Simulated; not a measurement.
# SbCr3O, r2SCAN +U: a self-consistent calculation at fixed positions

Program: an electronic-structure code (development build), plane waves with its own PAW datasets. The cell is a known structure type with other elements put in, then strained and with its atoms displaced. It was generated, and needn't be a real material.

## Input

Lengths are in Å, energies in eV and positions fractional. Keys for the starting density, mixing and convergence are left out.

```yaml
crystal:
  lattice:
    - [4.426038, -0.008517, 0.016784]
    - [-0.008517, 4.419665, 0.035356]
    - [0.016784, 0.035356, 4.346342]
  atoms:
    - { symbol: Sb, position: [0.502022, 0.503106, 0.491457], spin: 0.0 }
    - { symbol: Cr, position: [0.508421, 0.018225, 0.966131], spin: 3.0 }
    - { symbol: Cr, position: [0.0141, 0.506401, 0.039048], spin: -3.0 }
    - { symbol: Cr, position: [0.003499, 0.97776, 0.467675], spin: 3.0 }
    - { symbol: O, position: [0.981431, 0.96603, 0.028893], spin: 0.0 }
kpoints:
  mp_grid: { grid: [4, 4, 4], shift: [0.5, 0.5, 0.0] }
magnetization:
  spin_polarized: true
scf:
  occupations: { method: gaussian, width: 0.0417 }
hamiltonian:
  pseudopotentials: { kind: paw }
  xc: r2scan
  hubbard:
    projectors: all-electron-ortho-atomic
    sites: [{ species: Cr, l: d, u: 4.64, j: 0.74 }]
basis:
  ecutwfc: 500
```

## Result

- Free energy: -17211.8777 eV per cell, -3442.3755 eV per atom (its zero depends on the PAW datasets)
- Energy extrapolated to zero smearing: -17211.8775 eV per cell
- Valence electrons: 63
- k-points at the start of the run: 32
- Spin: collinear
- Total spin moment of the cell: about 4.1 μB

Electrons near each atom are the smooth valence density's integral over a sphere (radii in Å: Sb 1.40, Cr 1.40, O 0.95). The spheres may overlap, only waves up to 11 Å⁻¹ are summed, and the values aren't ionic charges. The spin moments are the program's own, from other spheres that don't overlap.

| Atom | Electrons | Spin moment, μB |
|---|---|---|
| Sb 1 | 13.21 | -0.07 |
| Cr 2 | 13.06 | 3.53 |
| Cr 3 | 13.13 | -3.37 |
| Cr 4 | 13.17 | 3.05 |
| O 5 | 5.76 | -0.02 |

Long-wave Fourier components of the smooth valence density, as its integral over the cell times exp(-iG·r), in electrons:

| h k l | d, Å | Re | Im |
|---|---|---|---|
| 1 0 0 | 4.426 | 4.99 | 0.10 |
| 0 1 0 | 4.419 | 4.73 | 2.08 |
| 0 0 1 | 4.346 | 4.75 | -4.23 |
| 1 -1 0 | 3.133 | 3.86 | -2.07 |
| 0 1 1 | 3.124 | 5.10 | 0.89 |
| 1 1 0 | 3.121 | 3.86 | 5.21 |
| 1 0 1 | 3.113 | 3.83 | -6.43 |
| 1 0 -1 | 3.089 | 4.33 | 6.97 |
| 0 1 -1 | 3.074 | 3.44 | -3.35 |
| 1 1 1 | 2.555 | -27.9 | 0.48 |
| 1 -1 -1 | 2.549 | -28.0 | 3.33 |
| 1 -1 1 | 2.534 | -28.2 | -1.77 |
| 1 1 -1 | 2.515 | -28.3 | 5.46 |
| 2 0 0 | 2.213 | 32.1 | -1.81 |

This state isn't known to be the ground state.
